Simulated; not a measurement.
# Si2Pt2La, r2SCAN: a self-consistent calculation at fixed positions

Program: an electronic-structure code (development build), plane waves with its own PAW datasets. The cell is strained, with displaced atoms. It was generated, and needn't be a real material.

## Input

Lengths are in Å, energies in eV and positions fractional. Keys for the starting density, mixing and convergence are left out.

```yaml
crystal:
  lattice:
    - [-0.001734, 4.226703, -0.001013]
    - [4.231622, -0.001734, 0.001559]
    - [2.113157, 2.113646, -4.846396]
  atoms:
    - { symbol: Si, position: [0.329969, 0.370351, 0.273888] }
    - { symbol: Si, position: [0.517603, 0.700726, 0.742377] }
    - { symbol: Pt, position: [0.77669, 0.236179, 0.489387] }
    - { symbol: Pt, position: [0.246602, 0.766417, 0.50739] }
    - { symbol: La, position: [0.985222, 0.973073, 0.982509] }
kpoints:
  mp_grid: { grid: [5, 5, 4], shift: [0.0, 0.0, 0.5] }
magnetization:
  spin_polarized: false
scf:
  occupations: { method: fermi_dirac, width: 0.0635 }
  lower_state_search: "off"
hamiltonian:
  pseudopotentials: { kind: paw }
  xc: r2scan
basis:
  ecutwfc: 500
```

## Result

- Free energy: -32618.8798 eV per cell, -6523.7760 eV per atom (its zero depends on the PAW datasets)
- Energy extrapolated to zero smearing: -32618.8598 eV per cell
- Valence electrons: 55
- k-points at the start of the run: 50
- Spin: not polarised

Electrons near each atom are the smooth valence density's integral over a sphere (radii in Å: Si 1.40, Pt 1.40, La 1.40). The spheres may overlap, only waves up to 11 Å⁻¹ are summed, and the values aren't ionic charges.

| Atom | Electrons |
|---|---|
| Si 1 | 4.15 |
| Si 2 | 4.68 |
| Pt 3 | 17.52 |
| Pt 4 | 17.59 |
| La 5 | 8.34 |

Long-wave Fourier components of the smooth valence density, as its integral over the cell times exp(-iG·r), in electrons:

| h k l | d, Å | Re | Im |
|---|---|---|---|
| 0 0 1 | 4.847 | -22.7 | 0.53 |
| 0 1 0 | 3.879 | 6.35 | 1.41 |
| 0 1 1 | 3.877 | -1.41 | 2.46 |
| 1 0 1 | 3.875 | 3.07 | 0.48 |
| 1 0 0 | 3.874 | 5.45 | -1.11 |
| 1 -1 0 | 2.992 | -16.0 | 2.50 |
| 1 1 1 | 2.989 | -15.9 | 3.50 |
| 0 1 -1 | 2.569 | 3.33 | -0.03 |
| 1 0 2 | 2.568 | 3.42 | 1.36 |
| 0 1 2 | 2.567 | 7.30 | 0.90 |
| 1 0 -1 | 2.566 | 0.74 | 0.59 |
| 1 -1 1 | 2.547 | 20.5 | -1.46 |
| 1 -1 -1 | 2.545 | 20.7 | -1.61 |
| 1 1 0 | 2.545 | 20.9 | -0.85 |

This state isn't known to be the ground state.
